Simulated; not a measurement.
# Hg2In4S8Se, PBEsol: a self-consistent calculation at fixed positions

Program: an electronic-structure code (development build), plane waves with its own PAW datasets. The cell is a crystal's, with a point defect. It was generated, and needn't be a real material.

## Input

Lengths are in Å, energies in eV and positions fractional. Keys for the starting density, mixing and convergence are left out.

```yaml
crystal:
  lattice:
    - [0.065587, 5.3067, 5.192731]
    - [5.508534, 0.004654, 5.253665]
    - [5.599194, 5.458294, -0.086006]
  atoms:
    - { symbol: Hg, position: [0.995142, 0.008143, 0.999519] }
    - { symbol: Hg, position: [0.248353, 0.254192, 0.24858] }
    - { symbol: In, position: [0.6302, 0.619014, 0.625061] }
    - { symbol: In, position: [0.127154, 0.633288, 0.629788] }
    - { symbol: In, position: [0.617428, 0.612227, 0.131479] }
    - { symbol: In, position: [0.624797, 0.113299, 0.638029] }
    - { symbol: S, position: [0.398395, 0.378004, 0.38972] }
    - { symbol: S, position: [0.416943, 0.858917, 0.857875] }
    - { symbol: S, position: [0.382881, 0.38946, 0.83432] }
    - { symbol: S, position: [0.859615, 0.419485, 0.859071] }
    - { symbol: S, position: [0.831455, 0.391652, 0.383578] }
    - { symbol: S, position: [0.85985, 0.864066, 0.858837] }
    - { symbol: S, position: [0.383012, 0.830407, 0.393192] }
    - { symbol: S, position: [0.868888, 0.854083, 0.415298] }
    - { symbol: Se, position: [0.418343, 0.023126, 0.53196] }
kpoints:
  mp_grid: { grid: [3, 3, 3], shift: [0.5, 0.0, 0.0] }
magnetization:
  spin_polarized: false
scf:
  occupations: { method: fermi_dirac }
  lower_state_search: "off"
hamiltonian:
  pseudopotentials: { kind: paw }
  xc: pbesol
basis:
  ecutwfc: 420
```

## Result

- Free energy: -61940.8058 eV per cell, -4129.3871 eV per atom (its zero depends on the PAW datasets)
- Energy extrapolated to zero smearing: -61940.7443 eV per cell
- Valence electrons: 156
- k-points at the start of the run: 14
- Spin: not polarised

Electrons near each atom are the smooth valence density's integral over a sphere (radii in Å: Hg 1.40, In 1.40, S 1.32, Se 1.40). The spheres may overlap, only waves up to 11 Å⁻¹ are summed, and the values aren't ionic charges.

| Atom | Electrons |
|---|---|
| Hg 1 | 18.55 |
| Hg 2 | 18.69 |
| In 3 | 11.69 |
| In 4 | 11.66 |
| In 5 | 11.64 |
| In 6 | 11.72 |
| S 7 | 5.54 |
| S 8 | 5.60 |
| S 9 | 5.38 |
| S 10 | 5.39 |
| S 11 | 5.37 |
| S 12 | 5.38 |
| S 13 | 5.49 |
| S 14 | 5.38 |
| Se 15 | 15.71 |

Long-wave Fourier components of the smooth valence density, as its integral over the cell times exp(-iG·r), in electrons:

| h k l | d, Å | Re | Im |
|---|---|---|---|
| 0 0 1 | 6.345 | -15.3 | 5.26 |
| 0 1 0 | 6.209 | 12.0 | -1.16 |
| 1 1 1 | 6.208 | 12.4 | 0.41 |
| 1 0 0 | 6.112 | -14.0 | -5.12 |
| 0 1 1 | 5.519 | -14.3 | 4.22 |
| 1 0 1 | 5.377 | 12.7 | 4.63 |
| 1 1 0 | 5.265 | -11.5 | -4.91 |
| 1 1 2 | 3.908 | 18.0 | -1.86 |
| 1 0 -1 | 3.817 | 39.4 | 8.18 |
| 0 1 -1 | 3.815 | 18.1 | -4.59 |
| 1 2 1 | 3.802 | 42.3 | -1.87 |
| 1 -1 0 | 3.798 | 20.5 | -7.16 |
| 2 1 1 | 3.711 | 20.5 | -4.81 |
| 0 1 2 | 3.345 | 34.3 | 17.7 |

This state isn't known to be the ground state.
